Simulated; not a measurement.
# Pd2Dy, LDA: a self-consistent calculation at fixed positions

Program: an electronic-structure code (development build), plane waves with its own PAW datasets. The cell is strained, with displaced atoms. It was generated, and needn't be a real material.

## Input

Lengths are in Å, energies in eV and positions fractional. Keys for the starting density, mixing and convergence are left out.

```yaml
crystal:
  lattice:
    - [0.022083, 4.228377, -0.00753]
    - [4.16132, 0.022083, 0.038631]
    - [2.044659, 2.134399, -4.960111]
  atoms:
    - { symbol: Pd, position: [0.774096, 0.229617, 0.504116], spin: 1, spin_axis: [0.35412, 0.36966, -0.85904] }
    - { symbol: Pd, position: [0.300755, 0.747809, 0.508201], spin: 1, spin_axis: [0.35412, 0.36966, -0.85904] }
    - { symbol: Dy, position: [0.969548, 0.986823, 0.026891], spin: 5, spin_axis: [0.35412, 0.36966, -0.85904] }
kpoints:
  mp_grid: { grid: [5, 5, 4], shift: [0.5, 0.5, 0.5] }
magnetization:
  noncollinear: true
  spin_orbit: false
scf:
  occupations: { method: fermi_dirac }
hamiltonian:
  pseudopotentials: { kind: paw }
  xc: lda
basis:
  ecutwfc: 420
```

## Result

- Free energy: -24079.1234 eV per cell, -8026.3745 eV per atom (its zero depends on the PAW datasets)
- Energy extrapolated to zero smearing: -24078.9237 eV per cell
- Valence electrons: 56
- k-points at the start of the run: 50
- Spin: spinor wavefunctions
- Total spin moment of the cell: about (1.6, 1.7, -4.0) μB

Electrons near each atom are the smooth valence density's integral over a sphere (radii in Å: Pd 1.40, Dy 1.40). The spheres may overlap, only waves up to 11 Å⁻¹ are summed, and the values aren't ionic charges. The spin moments are the program's own, under a smooth weight round each atom that overlaps its neighbours', so an atom can show some of a neighbour's spin and they needn't add up to the total.

| Atom | Electrons | Spin moment (x, y, z), μB |
|---|---|---|
| Pd 1 | 17.05 | 0.01, 0.01, -0.01 |
| Pd 2 | 17.05 | 0.01, 0.01, -0.01 |
| Dy 3 | 17.63 | 1.57, 1.64, -3.80 |

Long-wave Fourier components of the smooth valence density, as its integral over the cell times exp(-iG·r), in electrons:

| h k l | d, Å | Re | Im |
|---|---|---|---|
| 0 0 1 | 4.975 | -14.6 | -1.58 |
| 1 0 1 | 3.897 | 17.2 | -0.40 |
| 1 0 0 | 3.886 | 12.1 | 3.32 |
| 0 1 0 | 3.864 | 16.1 | 1.32 |
| 0 1 1 | 3.813 | 12.5 | -1.31 |
| 1 1 1 | 2.981 | -9.82 | 5.94 |
| 1 -1 0 | 2.950 | -9.38 | 8.28 |
| 0 1 -1 | 2.618 | 10.1 | 2.73 |
| 1 0 2 | 2.614 | 9.06 | -0.98 |
| 1 0 -1 | 2.605 | 12.0 | 3.68 |
| 0 1 2 | 2.570 | 12.5 | -2.82 |
| 1 1 0 | 2.570 | 30.5 | -0.25 |
| 1 -1 1 | 2.555 | 30.1 | -7.43 |
| 1 1 2 | 2.545 | 30.3 | -5.40 |

This state isn't known to be the ground state. An open f shell has many self-consistent states, and a run often ends in a higher one.
